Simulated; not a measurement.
# Yb2Sn2Au2, r2SCAN +U: a self-consistent calculation at fixed positions

Program: an electronic-structure code (development build), plane waves with its own PAW datasets. The cell is a known structure type with other elements put in, at an estimated volume. It was generated, and needn't be a real material.

## Input

Lengths are in Å, energies in eV and positions fractional. Keys for the starting density, mixing and convergence are left out.

```yaml
crystal:
  lattice:
    - [2.31243229, 4.00524699, 0.0]
    - [-2.31243229, 4.00524699, 0.0]
    - [0.0, 0.0, 7.54928017]
  atoms:
    - { symbol: Yb, position: [0.0, 0.0, 0.02326] }
    - { symbol: Yb, position: [0.0, 0.0, 0.52326] }
    - { symbol: Sn, position: [0.6667, 0.6666, 0.8014] }
    - { symbol: Sn, position: [0.3334, 0.3333, 0.3014] }
    - { symbol: Au, position: [0.6667, 0.6666, 0.22] }
    - { symbol: Au, position: [0.3334, 0.3333, 0.72] }
kpoints:
  mp_grid: { grid: [5, 5, 3], shift: [0.0, 0.0, 0.5] }
magnetization:
  spin_polarized: true
scf:
  occupations: { method: fermi_dirac }
hamiltonian:
  pseudopotentials: { kind: paw }
  xc: r2scan
  hubbard:
    projectors: all-electron-ortho-atomic
    sites: [{ species: Yb, l: f, u_eff: 5.37 }]
basis:
  ecutwfc: 500
```

## Result

- Free energy: -66019.8173 eV per cell, -11003.3029 eV per atom (its zero depends on the PAW datasets)
- Energy extrapolated to zero smearing: -66019.7607 eV per cell
- Valence electrons: 114
- k-points at the start of the run: 38 (the crystal's symmetry wasn't imposed)
- Spin: collinear, with every site's spin moment under 0.01 μB

Electrons near each atom are the smooth valence density's integral over a sphere (radii in Å: Yb 1.40, Sn 1.40, Au 1.40). The spheres may overlap, only waves up to 11 Å⁻¹ are summed, and the values aren't ionic charges.

| Atom | Electrons |
|---|---|
| Yb 1 | 22.13 |
| Yb 2 | 22.13 |
| Sn 3 | 12.39 |
| Sn 4 | 12.39 |
| Au 5 | 17.98 |
| Au 6 | 17.98 |

Long-wave Fourier components of the smooth valence density, as the integral over the cell of the density times exp(-iG·r), in electrons:

| h k l | d, Å | Re | Im |
|---|---|---|---|
| 0 1 0 | 4.005 | 13.5 | -0.01 |
| 1 0 0 | 4.005 | 13.5 | 0.01 |
| 1 1 0 | 4.005 | 13.5 | 0.00 |
| 0 0 2 | 3.775 | -5.78 | -9.26 |
| 0 1 1 | 3.538 | 7.44 | 9.47 |
| 0 1 -1 | 3.538 | -7.45 | 9.46 |
| 1 0 1 | 3.538 | 7.45 | 9.46 |
| 1 0 -1 | 3.538 | -7.44 | 9.47 |
| 1 1 1 | 3.538 | -7.45 | -9.47 |
| 1 1 -1 | 3.538 | 7.45 | -9.47 |
| 0 1 2 | 2.747 | 46.0 | -9.61 |
| 0 1 -2 | 2.747 | 46.0 | 9.62 |
| 1 0 2 | 2.747 | 46.0 | -9.62 |
| 1 0 -2 | 2.747 | 46.0 | 9.61 |

This state isn't known to be the ground state.
